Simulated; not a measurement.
# Pd8I15, a composed functional: a self-consistent calculation at fixed positions

Program: an electronic-structure code (development build), plane waves with its own PAW datasets. The cell is a crystal's, with a point defect. It was generated, and needn't be a real material.

## Input

Lengths are in Å, energies in eV and positions fractional. Keys for the starting density, mixing and convergence are left out.

```yaml
crystal:
  lattice:
    - [3.986006, 6.925708, -0.01341]
    - [-6.001804, 3.463079, 6.666893]
    - [5.996495, -3.485885, 6.673949]
  atoms:
    - { symbol: Pd, position: [0.020892, 0.018493, 0.017329] }
    - { symbol: Pd, position: [0.501627, 0.013723, 0.984503] }
    - { symbol: Pd, position: [0.504491, 0.498623, 0.516634] }
    - { symbol: Pd, position: [0.74828, 0.747539, 0.231158] }
    - { symbol: Pd, position: [0.003294, 0.491387, 0.498958] }
    - { symbol: Pd, position: [0.267003, 0.764803, 0.263443] }
    - { symbol: Pd, position: [0.262117, 0.258497, 0.747813] }
    - { symbol: Pd, position: [0.759146, 0.260776, 0.764065] }
    - { symbol: I, position: [0.24026, 0.212292, 0.040906] }
    - { symbol: I, position: [0.742536, 0.214438, 0.043016] }
    - { symbol: I, position: [0.991245, 0.933535, 0.302886] }
    - { symbol: I, position: [0.259679, 0.706937, 0.532406] }
    - { symbol: I, position: [0.48888, 0.965597, 0.290787] }
    - { symbol: I, position: [0.487074, 0.436228, 0.790768] }
    - { symbol: I, position: [0.010706, 0.457642, 0.796403] }
    - { symbol: I, position: [0.987821, 0.532743, 0.19625] }
    - { symbol: I, position: [0.483006, 0.54303, 0.197758] }
    - { symbol: I, position: [0.491008, 0.026081, 0.717552] }
    - { symbol: I, position: [0.724398, 0.294405, 0.456327] }
    - { symbol: I, position: [0.030903, 0.032658, 0.702009] }
    - { symbol: I, position: [0.23522, 0.280993, 0.45912] }
    - { symbol: I, position: [0.256501, 0.807219, 0.956802] }
    - { symbol: I, position: [0.738279, 0.792364, 0.973831] }
kpoints:
  mp_grid: { grid: [3, 2, 2], shift: [0.0, 0.0, 0.5] }
magnetization:
  spin_polarized: false
scf:
  occupations: { method: fermi_dirac, width: 0.0161 }
  lower_state_search: "off"
hamiltonian:
  pseudopotentials: { kind: paw }
  xc: { exchange: r2scan, correlation: pbe }
basis:
  ecutwfc: 500
```

## Result

- Free energy: -168796.0222 eV per cell, -7338.9575 eV per atom (its zero depends on the PAW datasets)
- Energy extrapolated to zero smearing: -168796.0081 eV per cell
- Valence electrons: 399
- k-points at the start of the run: 6
- Spin: not polarised

Electrons near each atom are the smooth valence density's integral over a sphere (radii in Å: Pd 1.40, I 1.40). The spheres may overlap, only waves up to 11 Å⁻¹ are summed, and the values aren't ionic charges.

| Atom | Electrons |
|---|---|
| Pd 1 | 17.12 |
| Pd 2 | 17.19 |
| Pd 3 | 17.08 |
| Pd 4 | 17.17 |
| Pd 5 | 17.02 |
| Pd 6 | 17.18 |
| Pd 7 | 17.23 |
| Pd 8 | 17.07 |
| I 9 | 15.11 |
| I 10 | 15.06 |
| I 11 | 15.07 |
| I 12 | 15.06 |
| I 13 | 15.08 |
| I 14 | 15.13 |
| I 15 | 15.06 |
| I 16 | 15.03 |
| I 17 | 15.03 |
| I 18 | 15.08 |
| I 19 | 15.04 |
| I 20 | 15.03 |
| I 21 | 15.08 |
| I 22 | 15.04 |
| I 23 | 15.10 |

Long-wave Fourier components of the smooth valence density, as its integral over the cell times exp(-iG·r), in electrons:

| h k l | d, Å | Re | Im |
|---|---|---|---|
| 0 0 1 | 9.618 | 19.1 | -4.10 |
| 0 1 0 | 9.609 | 4.93 | -19.8 |
| 1 0 0 | 7.991 | -6.08 | -24.4 |
| 0 1 -1 | 6.933 | -12.8 | 11.1 |
| 0 1 1 | 6.670 | 129 | 7.24 |
| 1 0 -1 | 6.159 | -11.0 | 22.1 |
| 1 -1 0 | 6.145 | -14.0 | -2.80 |
| 1 1 0 | 6.142 | 9.27 | -5.47 |
| 1 0 1 | 6.133 | 8.26 | 13.9 |
| 1 1 -1 | 5.244 | -17.0 | -7.34 |
| 1 -1 1 | 5.229 | 12.1 | -5.67 |
| 1 -1 -1 | 5.129 | 10.2 | 1.71 |
| 1 1 1 | 5.112 | -20.6 | -4.95 |
| 0 0 2 | 4.809 | -6.93 | 3.32 |

This state isn't known to be the ground state.
